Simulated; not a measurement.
# C2Y2, B3LYP: a self-consistent calculation at fixed positions

Program: an electronic-structure code (development build), plane waves with its own PAW datasets. The cell is a known structure type with other elements put in, at an estimated volume. It was generated, and needn't be a real material.

## Input

Lengths are in Å, energies in eV and positions fractional. Keys for the starting density, mixing and convergence are left out.

```yaml
crystal:
  lattice:
    - [0.0, 3.872535, 0.0]
    - [3.688567, -1.936267, 0.0]
    - [2.511583, 1.936267, -7.285149]
  atoms:
    - { symbol: C, position: [0.5, 0.75, 0.75] }
    - { symbol: C, position: [0.5, 0.25, 0.25] }
    - { symbol: "Y", position: [0.0, 0.0, 0.0] }
    - { symbol: "Y", position: [0.0, 0.5, 0.5] }
kpoints:
  mp_grid: { grid: [3, 3, 2], shift: [0, 0, 0] }
magnetization:
  spin_polarized: false
scf:
  occupations: { method: fermi_dirac }
hamiltonian:
  pseudopotentials: { kind: paw }
  xc: b3lyp
basis:
  ecutwfc: 420
```

## Result

The hybrid ran on the mesh above. Its free energy and density were then corrected to a 6×5×3 mesh, by adding the change that a BLYP run showed between the two meshes.

- Free energy: -8220.6939 eV per cell, -2055.1735 eV per atom (its zero depends on the PAW datasets)
- Valence electrons: 30
- k-points at the start of the run: 10
- Spin: not polarised

Electrons near each atom are the smooth valence density's integral over a sphere (radii in Å: C 1.06, Y 1.40). The spheres may overlap, only waves up to 11 Å⁻¹ are summed, and the values aren't ionic charges.

| Atom | Electrons |
|---|---|
| C 1 | 3.25 |
| C 2 | 3.25 |
| Y 3 | 8.55 |
| Y 4 | 8.55 |

Long-wave Fourier components of the smooth valence density, as its integral over the cell times exp(-iG·r), in electrons:

| h k l | d, Å | Re | Im |
|---|---|---|---|
| 0 0 2 | 3.643 | 6.71 | 0.00 |
| 0 1 1 | 3.641 | 6.69 | 0.00 |
| 1 0 0 | 3.188 | 5.94 | 0.00 |
| 1 -1 1 | 3.188 | 5.92 | 0.00 |
| 1 0 2 | 3.010 | 15.3 | 0.00 |
| 1 -1 -1 | 3.010 | 15.2 | 0.00 |
| 0 1 -1 | 2.809 | 13.6 | 0.00 |
| 0 1 3 | 2.392 | 10.9 | 0.00 |
| 1 0 -2 | 2.054 | 8.10 | 0.00 |
| 1 -1 3 | 2.054 | 8.16 | 0.00 |
| 1 1 1 | 2.053 | 8.16 | 0.00 |
| 1 -2 0 | 2.053 | 8.15 | 0.00 |
| 2 -1 1 | 1.936 | 7.70 | 0.00 |
| 1 0 4 | 1.913 | 3.60 | 0.00 |

This state isn't known to be the ground state.
